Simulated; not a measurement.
# I2N2Zr2ZnCu3, a composed functional: a self-consistent calculation at fixed positions

Program: an electronic-structure code (development build), plane waves with its own PAW datasets. The cell is a stack of two films. It was generated, and needn't be a real material.

## Input

Lengths are in Å, energies in eV and positions fractional. Keys for the starting density, mixing and convergence are left out.

```yaml
crystal:
  lattice:
    - [4.628298, -0.013969, -0.000146]
    - [0.011627, -3.852109, 0.036195]
    - [-0.000368, -0.109667, 11.851079]
  atoms:
    - { symbol: I, position: [0.406929, 0.565282, 0.114853] }
    - { symbol: I, position: [0.902604, 0.07814, 0.575465] }
    - { symbol: "N", position: [0.899164, 0.573892, 0.346501] }
    - { symbol: "N", position: [0.411425, 0.05275, 0.338963] }
    - { symbol: Zr, position: [0.414004, 0.57337, 0.427742] }
    - { symbol: Zr, position: [0.911007, 0.064365, 0.25744] }
    - { symbol: Zn, position: [0.890624, 0.117756, 0.906863] }
    - { symbol: Cu, position: [0.648062, 0.620059, 0.781891] }
    - { symbol: Cu, position: [0.136897, 0.612999, 0.779146] }
    - { symbol: Cu, position: [0.391178, 0.116585, 0.906208] }
kpoints:
  mp_grid: { grid: [4, 5, 2], shift: [0.5, 0.0, 0.5] }
magnetization:
  spin_polarized: false
scf:
  occupations: { method: fermi_dirac, width: 0.1288 }
  lower_state_search: "off"
hamiltonian:
  pseudopotentials: { kind: paw }
  xc: { exchange: r2scan, correlation: pbesol }
basis:
  ecutwfc: 500
```

## Result

- Free energy: -47492.8891 eV per cell, -4749.2889 eV per atom (its zero depends on the PAW datasets)
- Energy extrapolated to zero smearing: -47492.8063 eV per cell
- Valence electrons: 137
- k-points at the start of the run: 20
- Spin: not polarised

Electrons near each atom are the smooth valence density's integral over a sphere (radii in Å: I 1.40, N 1.02, Zr 1.40, Zn 1.40, Cu 1.40). The spheres may overlap, only waves up to 11 Å⁻¹ are summed, and the values aren't ionic charges.

| Atom | Electrons |
|---|---|
| I 1 | 15.10 |
| I 2 | 15.09 |
| N 3 | 4.85 |
| N 4 | 4.86 |
| Zr 5 | 9.80 |
| Zr 6 | 9.79 |
| Zn 7 | 11.28 |
| Cu 8 | 18.47 |
| Cu 9 | 18.45 |
| Cu 10 | 18.46 |

Long-wave Fourier components of the smooth valence density, as its integral over the cell times exp(-iG·r), in electrons:

| h k l | d, Å | Re | Im |
|---|---|---|---|
| 0 0 1 | 11.850 | 14.0 | 25.6 |
| 0 0 2 | 5.925 | -18.7 | 30.2 |
| 1 0 0 | 4.628 | -4.82 | -2.77 |
| 1 0 -1 | 4.311 | -12.2 | -18.4 |
| 1 0 1 | 4.311 | -19.9 | -5.40 |
| 0 0 3 | 3.950 | -23.4 | -1.23 |
| 0 1 0 | 3.852 | -4.96 | 4.31 |
| 0 1 1 | 3.683 | -7.79 | -9.19 |
| 1 0 -2 | 3.648 | -11.9 | 2.31 |
| 1 0 2 | 3.647 | -3.27 | -11.6 |
| 0 1 -1 | 3.643 | 5.61 | 0.31 |
| 0 1 2 | 3.257 | 27.3 | -17.0 |
| 0 1 -2 | 3.202 | 17.4 | -29.2 |
| 1 0 -3 | 3.005 | 18.2 | -15.6 |

This state isn't known to be the ground state.
